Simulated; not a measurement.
# O2SbRb2, r2SCAN: a self-consistent calculation at fixed positions

Program: an electronic-structure code (development build), plane waves with its own PAW datasets. The cell is a known structure type with other elements put in, then strained and with its atoms displaced. It was generated, and needn't be a real material.

## Input

Lengths are in Å, energies in eV and positions fractional. Keys for the starting density, mixing and convergence are left out.

```yaml
crystal:
  lattice:
    - [0.009876, 4.280269, -0.024398]
    - [4.344633, 0.009876, 0.025358]
    - [2.134961, 2.185764, -7.206188]
  atoms:
    - { symbol: O, position: [0.133972, 0.167415, 0.711564] }
    - { symbol: O, position: [0.901404, 0.905779, 0.225007] }
    - { symbol: Sb, position: [0.024807, 0.978318, 0.007132] }
    - { symbol: Rb, position: [0.310033, 0.372574, 0.323442] }
    - { symbol: Rb, position: [0.659089, 0.640079, 0.695955] }
kpoints:
  mp_grid: { grid: [5, 4, 3], shift: [0.5, 0.0, 0.5] }
magnetization:
  spin_polarized: false
scf:
  occupations: { method: cold, width: 0.0254 }
  lower_state_search: "off"
hamiltonian:
  pseudopotentials: { kind: paw }
  xc: r2scan
basis:
  ecutwfc: 500
```

## Result

- Free energy: -14189.2508 eV per cell, -2837.8502 eV per atom (its zero depends on the PAW datasets)
- Energy extrapolated to zero smearing: -14189.2507 eV per cell
- Valence electrons: 45
- k-points at the start of the run: 31
- Spin: not polarised

Electrons near each atom are the smooth valence density's integral over a sphere (radii in Å: O 0.95, Sb 1.40, Rb 1.40). The spheres may overlap, only waves up to 11 Å⁻¹ are summed, and the values aren't ionic charges.

| Atom | Electrons |
|---|---|
| O 1 | 5.55 |
| O 2 | 6.02 |
| Sb 3 | 14.26 |
| Rb 4 | 7.47 |
| Rb 5 | 7.48 |

Long-wave Fourier components of the smooth valence density, as its integral over the cell times exp(-iG·r), in electrons:

| h k l | d, Å | Re | Im |
|---|---|---|---|
| 0 0 1 | 7.206 | 6.99 | -0.13 |
| 0 1 0 | 4.173 | 10.2 | 0.17 |
| 0 1 1 | 4.146 | 13.5 | 1.38 |
| 1 0 1 | 4.116 | 10.0 | -1.83 |
| 1 0 0 | 4.090 | 13.3 | -3.14 |
| 0 0 2 | 3.603 | -6.37 | -3.94 |
| 0 1 -1 | 3.241 | 11.2 | 4.98 |
| 1 0 2 | 3.214 | 10.3 | -4.65 |
| 0 1 2 | 3.204 | 11.1 | -2.05 |
| 1 0 -1 | 3.178 | 11.6 | 2.32 |
| 1 1 1 | 3.056 | 26.5 | -1.91 |
| 1 -1 0 | 3.042 | 25.7 | -0.37 |
| 1 -1 1 | 2.819 | 5.56 | -3.37 |
| 1 1 0 | 2.814 | 5.62 | -0.26 |

This state isn't known to be the ground state.
